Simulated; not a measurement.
# Tm2Nb2F8, BLYP: a self-consistent calculation at fixed positions

Program: an electronic-structure code (development build), plane waves with its own PAW datasets. The cell is a known structure type with other elements put in, at an estimated volume. It was generated, and needn't be a real material.

## Input

Lengths are in Å, energies in eV and positions fractional. Keys for the starting density, mixing and convergence are left out.

```yaml
crystal:
  lattice:
    - [-0.43500414, 0.0, 5.31632041]
    - [5.64737138, 0.0, 0.0]
    - [2.60618311, 5.82142944, 2.65816071]
  atoms:
    - { symbol: Tm, position: [0.87922, 0.12922, 0.24156] }
    - { symbol: Tm, position: [0.12078, 0.87078, 0.75844] }
    - { symbol: Nb, position: [0.35381, 0.60381, 0.29238] }
    - { symbol: Nb, position: [0.64619, 0.39619, 0.70762] }
    - { symbol: F, position: [0.48739, 0.29209, 0.43102] }
    - { symbol: F, position: [0.08159, 0.77689, 0.43102] }
    - { symbol: F, position: [0.51261, 0.70791, 0.56898] }
    - { symbol: F, position: [0.91841, 0.22311, 0.56898] }
    - { symbol: F, position: [0.79063, 0.44823, 0.91134] }
    - { symbol: F, position: [0.29803, 0.14043, 0.91134] }
    - { symbol: F, position: [0.20937, 0.55177, 0.08866] }
    - { symbol: F, position: [0.70197, 0.85957, 0.08866] }
kpoints:
  mp_grid: { grid: [4, 4, 3], shift: [0.0, 0.5, 0.0] }
magnetization:
  spin_polarized: false
scf:
  occupations: { method: fermi_dirac }
  lower_state_search: "off"
hamiltonian:
  pseudopotentials: { kind: paw }
  xc: blyp
basis:
  ecutwfc: 420
```

## Result

- Free energy: -41493.1965 eV per cell, -3457.7664 eV per atom (its zero depends on the PAW datasets)
- Energy extrapolated to zero smearing: -41492.7273 eV per cell
- Valence electrons: 128
- k-points at the start of the run: 24
- Spin: not polarised

Electrons near each atom are the smooth valence density's integral over a sphere (radii in Å: Tm 1.40, Nb 1.40, F 0.96). The spheres may overlap, only waves up to 11 Å⁻¹ are summed, and the values aren't ionic charges.

| Atom | Electrons |
|---|---|
| Tm 1 | 20.89 |
| Tm 2 | 20.89 |
| Nb 3 | 11.97 |
| Nb 4 | 11.97 |
| F 5 | 6.77 |
| F 6 | 6.77 |
| F 7 | 6.77 |
| F 8 | 6.77 |
| F 9 | 6.78 |
| F 10 | 6.78 |
| F 11 | 6.78 |
| F 12 | 6.78 |

Long-wave Fourier components of the smooth valence density, as its integral over the cell times exp(-iG·r), in electrons:

| h k l | d, Å | Re | Im |
|---|---|---|---|
| 0 0 1 | 5.821 | -5.00 | 0.00 |
| 0 1 1 | 5.067 | -5.82 | 0.00 |
| 0 1 0 | 5.067 | 5.82 | 0.00 |
| 1 0 0 | 4.836 | 14.0 | 0.00 |
| 1 0 1 | 4.836 | 14.0 | 0.00 |
| 1 -1 -1 | 3.315 | -49.2 | 0.00 |
| 1 -1 1 | 3.315 | 49.2 | 0.00 |
| 0 1 2 | 3.195 | -11.1 | 0.00 |
| 0 1 -1 | 3.195 | 11.1 | 0.00 |
| 1 0 2 | 3.135 | -4.40 | 0.00 |
| 1 0 -1 | 3.135 | -4.40 | 0.00 |
| 1 1 2 | 3.133 | -45.7 | 0.00 |
| 1 1 0 | 3.133 | 45.7 | 0.00 |
| 0 0 2 | 2.911 | -19.1 | 0.00 |

This state isn't known to be the ground state.
